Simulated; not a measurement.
# B8Os5Sc2, PBE: a self-consistent calculation at fixed positions

Program: an electronic-structure code (development build), plane waves with its own PAW datasets. The cell is a crystal's, with a point defect. It was generated, and needn't be a real material.

## Input

Lengths are in Å, energies in eV and positions fractional. Keys for the starting density, mixing and convergence are left out.

```yaml
crystal:
  lattice:
    - [3.049208, -0.072893, -0.069546]
    - [1.670337, -5.87137, -0.104992]
    - [0.231459, -0.116891, -10.001592]
  atoms:
    - { symbol: B, position: [0.60309, 0.699881, 0.760875] }
    - { symbol: B, position: [0.354713, 0.290942, 0.241659] }
    - { symbol: Os, position: [0.230306, 0.575822, 0.410126] }
    - { symbol: Os, position: [0.831461, 0.403115, 0.893617] }
    - { symbol: Os, position: [0.814716, 0.400313, 0.611798] }
    - { symbol: Os, position: [0.22501, 0.603797, 0.104409] }
    - { symbol: B, position: [0.305641, 0.264177, 0.753197] }
    - { symbol: B, position: [0.622348, 0.731838, 0.23686] }
    - { symbol: Sc, position: [0.469145, 0.000391, 0.009563] }
    - { symbol: Sc, position: [0.510899, 0.020823, 0.48664] }
    - { symbol: B, position: [0.062995, 0.705224, 0.879377] }
    - { symbol: B, position: [0.80994, 0.274381, 0.413028] }
    - { symbol: B, position: [0.875832, 0.30074, 0.121695] }
    - { symbol: B, position: [0.162488, 0.67739, 0.615447] }
    - { symbol: Os, position: [0.012925, 0.007054, 0.263011] }
kpoints:
  mp_grid: { grid: [6, 3, 2], shift: [0.5, 0.0, 0.0] }
magnetization:
  spin_polarized: false
scf:
  occupations: { method: fermi_dirac }
  lower_state_search: "off"
hamiltonian:
  pseudopotentials: { kind: paw }
  xc: pbe
basis:
  ecutwfc: 420
```

## Result

- Free energy: -62441.5629 eV per cell, -4162.7709 eV per atom (its zero depends on the PAW datasets)
- Energy extrapolated to zero smearing: -62441.4718 eV per cell
- Valence electrons: 126
- k-points at the start of the run: 18
- Spin: not polarised

Electrons near each atom are the smooth valence density's integral over a sphere (radii in Å: B 1.15, Os 1.40, Sc 1.40). The spheres may overlap, only waves up to 11 Å⁻¹ are summed, and the values aren't ionic charges.

| Atom | Electrons |
|---|---|
| B 1 | 2.88 |
| B 2 | 3.03 |
| Os 3 | 15.06 |
| Os 4 | 15.19 |
| Os 5 | 15.29 |
| Os 6 | 15.15 |
| B 7 | 2.99 |
| B 8 | 3.14 |
| Sc 9 | 9.70 |
| Sc 10 | 9.91 |
| B 11 | 2.89 |
| B 12 | 3.23 |
| B 13 | 3.07 |
| B 14 | 2.91 |
| Os 15 | 15.36 |

Long-wave Fourier components of the smooth valence density, as its integral over the cell times exp(-iG·r), in electrons:

| h k l | d, Å | Re | Im |
|---|---|---|---|
| 0 0 1 | 9.992 | -1.51 | -14.3 |
| 0 1 0 | 5.829 | -17.7 | -3.33 |
| 0 1 1 | 5.084 | 11.7 | -12.6 |
| 0 0 2 | 4.996 | 11.1 | 1.16 |
| 0 1 -1 | 4.987 | -11.1 | 18.4 |
| 0 1 2 | 3.835 | -3.36 | 2.68 |
| 0 1 -2 | 3.752 | -6.52 | -2.10 |
| 0 0 3 | 3.331 | -1.45 | 4.78 |
| 1 1 0 | 2.981 | 6.40 | -2.77 |
| 0 1 3 | 2.920 | 17.7 | 5.91 |
| 0 2 0 | 2.914 | 25.2 | -2.25 |
| 1 0 0 | 2.911 | 7.27 | -3.11 |
| 1 1 1 | 2.896 | 14.9 | -14.3 |
| 0 1 -3 | 2.865 | -9.88 | -8.07 |

This state isn't known to be the ground state.
